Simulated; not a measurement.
# P2Sr2Ag2, PBE: a self-consistent calculation at fixed positions

Program: an electronic-structure code (development build), plane waves with its own PAW datasets. The cell is strained, with displaced atoms. It was generated, and needn't be a real material.

## Input

Lengths are in Å, energies in eV and positions fractional. Keys for the starting density, mixing and convergence are left out.

```yaml
crystal:
  lattice:
    - [4.499003, -0.002341, -0.010652]
    - [-2.251529, 3.9076, 0.032133]
    - [-0.019883, 0.05778, 8.347811]
  atoms:
    - { symbol: P, position: [0.32016, 0.647979, 0.279649] }
    - { symbol: P, position: [0.654166, 0.348195, 0.76011] }
    - { symbol: Sr, position: [0.04225, 0.031325, 0.020479] }
    - { symbol: Sr, position: [0.000354, 0.998407, 0.510233] }
    - { symbol: Ag, position: [0.291425, 0.651716, 0.728468] }
    - { symbol: Ag, position: [0.685886, 0.344118, 0.259588] }
kpoints:
  mp_grid: { grid: [5, 5, 2], shift: [0.0, 0.0, 0.0] }
magnetization:
  spin_polarized: false
scf:
  occupations: { method: fermi_dirac }
  lower_state_search: "off"
hamiltonian:
  pseudopotentials: { kind: paw }
  xc: pbe
basis:
  ecutwfc: 420
```

## Result

- Free energy: -23785.2508 eV per cell, -3964.2085 eV per atom (its zero depends on the PAW datasets)
- Energy extrapolated to zero smearing: -23785.2461 eV per cell
- Valence electrons: 68
- k-points at the start of the run: 26
- Spin: not polarised

Electrons near each atom are the smooth valence density's integral over a sphere (radii in Å: P 1.39, Sr 1.40, Ag 1.40). The spheres may overlap, only waves up to 11 Å⁻¹ are summed, and the values aren't ionic charges.

| Atom | Electrons |
|---|---|
| P 1 | 4.46 |
| P 2 | 4.43 |
| Sr 3 | 7.99 |
| Sr 4 | 8.05 |
| Ag 5 | 18.13 |
| Ag 6 | 18.14 |

Long-wave Fourier components of the smooth valence density, as the integral over the cell of the density times exp(-iG·r), in electrons:

| h k l | d, Å | Re | Im |
|---|---|---|---|
| 0 0 1 | 8.347 | -4.12 | -0.60 |
| 0 0 2 | 4.174 | -23.2 | -3.18 |
| 0 1 0 | 3.906 | -8.28 | -1.38 |
| 1 -1 0 | 3.900 | -7.82 | -1.67 |
| 1 0 0 | 3.897 | -0.65 | -2.52 |
| 0 1 1 | 3.557 | -17.5 | -3.05 |
| 1 -1 -1 | 3.549 | 19.7 | -0.34 |
| 1 0 1 | 3.535 | 22.5 | 1.42 |
| 1 0 -1 | 3.527 | -21.2 | -1.02 |
| 0 1 -1 | 3.519 | 20.7 | -1.92 |
| 1 -1 1 | 3.519 | -16.2 | -2.93 |
| 0 1 2 | 2.872 | 27.2 | -1.26 |
| 1 -1 -2 | 2.865 | 20.6 | 1.66 |
| 1 0 2 | 2.852 | 13.2 | -2.57 |

This state isn't known to be the ground state.
